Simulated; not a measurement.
# Au2Y2O4Cl12Hf2Fe2, a composed functional: a self-consistent calculation at fixed positions

Program: an electronic-structure code (development build), plane waves with its own PAW datasets. The cell is a stack of two films. It was generated, and needn't be a real material.

## Input

Lengths are in Å, energies in eV and positions fractional. Keys for the starting density, mixing and convergence are left out.

```yaml
crystal:
  lattice:
    - [12.325386, -0.006261, -0.007348]
    - [0.740071, 6.162868, -0.041957]
    - [-0.004355, -0.049356, 7.364936]
  atoms:
    - { symbol: Au, position: [0.603818, 0.383315, 0.011235] }
    - { symbol: Au, position: [0.112776, 0.962746, 0.137561] }
    - { symbol: "Y", position: [0.368182, 0.161723, 0.07582] }
    - { symbol: "Y", position: [0.875529, 0.396313, 0.196865] }
    - { symbol: O, position: [0.443055, 0.460733, 0.05769] }
    - { symbol: O, position: [0.95253, 0.042258, 0.182532] }
    - { symbol: O, position: [0.793486, 0.787365, 0.225182] }
    - { symbol: O, position: [0.28755, 0.864604, 0.101088] }
    - { symbol: Cl, position: [0.45144, 0.147177, 0.618162] }
    - { symbol: Cl, position: [0.45616, 0.678832, 0.8745] }
    - { symbol: Cl, position: [0.453748, 0.649038, 0.394922] }
    - { symbol: Cl, position: [0.699793, 0.487616, 0.600012] }
    - { symbol: Cl, position: [0.696312, 0.961677, 0.875384] }
    - { symbol: Cl, position: [0.701155, 0.00285, 0.402539] }
    - { symbol: Cl, position: [0.201688, 0.495588, 0.642593] }
    - { symbol: Cl, position: [0.199428, 0.962409, 0.3905] }
    - { symbol: Cl, position: [0.200313, 1.1e-05, 0.871893] }
    - { symbol: Cl, position: [0.963292, 0.150729, 0.657599] }
    - { symbol: Cl, position: [0.959076, 0.686304, 0.379994] }
    - { symbol: Cl, position: [0.956176, 0.632499, 0.867365] }
    - { symbol: Hf, position: [0.579854, 0.317358, 0.392749] }
    - { symbol: Hf, position: [0.085326, 0.325577, 0.880652] }
    - { symbol: Fe, position: [0.575264, 0.83202, 0.628717] }
    - { symbol: Fe, position: [0.067712, 0.829177, 0.631144] }
kpoints:
  mp_grid: { grid: [2, 3, 3], shift: [0.0, 0.5, 0.5] }
magnetization:
  spin_polarized: false
scf:
  occupations: { method: gaussian, width: 0.2435 }
  lower_state_search: "off"
hamiltonian:
  pseudopotentials: { kind: paw }
  xc: { exchange: r2scan, correlation: pbe }
basis:
  ecutwfc: 500
```

## Result

- Free energy: -89754.7401 eV per cell, -3739.7808 eV per atom (its zero depends on the PAW datasets)
- Energy extrapolated to zero smearing: -89754.5295 eV per cell
- Valence electrons: 252
- k-points at the start of the run: 10
- Spin: not polarised

Electrons near each atom are the smooth valence density's integral over a sphere (radii in Å: Au 1.40, Y 1.40, O 0.95, Cl 1.28, Hf 1.40, Fe 1.40). The spheres may overlap, only waves up to 11 Å⁻¹ are summed, and the values aren't ionic charges.

| Atom | Electrons |
|---|---|
| Au 1 | 17.82 |
| Au 2 | 18.26 |
| Y 3 | 8.78 |
| Y 4 | 8.67 |
| O 5 | 5.68 |
| O 6 | 5.58 |
| O 7 | 5.41 |
| O 8 | 5.61 |
| Cl 9 | 6.26 |
| Cl 10 | 6.28 |
| Cl 11 | 6.28 |
| Cl 12 | 6.27 |
| Cl 13 | 6.15 |
| Cl 14 | 6.34 |
| Cl 15 | 6.22 |
| Cl 16 | 6.42 |
| Cl 17 | 6.55 |
| Cl 18 | 6.30 |
| Cl 19 | 6.25 |
| Cl 20 | 6.31 |
| Hf 21 | 23.87 |
| Hf 22 | 23.93 |
| Fe 23 | 15.18 |
| Fe 24 | 15.23 |

Long-wave Fourier components of the smooth valence density, as its integral over the cell times exp(-iG·r), in electrons:

| h k l | d, Å | Re | Im |
|---|---|---|---|
| 1 0 0 | 12.238 | -0.10 | -2.22 |
| 0 0 1 | 7.364 | 12.5 | -0.49 |
| 1 0 1 | 6.311 | 33.5 | -11.9 |
| 1 0 -1 | 6.309 | 5.99 | -34.8 |
| 0 1 0 | 6.163 | 6.98 | -16.1 |
| 2 0 0 | 6.119 | 48.3 | -67.7 |
| 1 1 0 | 5.787 | 28.7 | -9.51 |
| 1 -1 0 | 5.259 | 17.0 | -35.9 |
| 0 1 -1 | 4.758 | 3.08 | -16.4 |
| 2 0 1 | 4.707 | 17.3 | 20.4 |
| 2 0 -1 | 4.705 | -30.3 | -5.59 |
| 0 1 1 | 4.695 | -16.0 | -29.4 |
| 2 1 0 | 4.625 | -35.5 | -17.5 |
| 1 1 -1 | 4.578 | -10.1 | 11.4 |

This state isn't known to be the ground state.
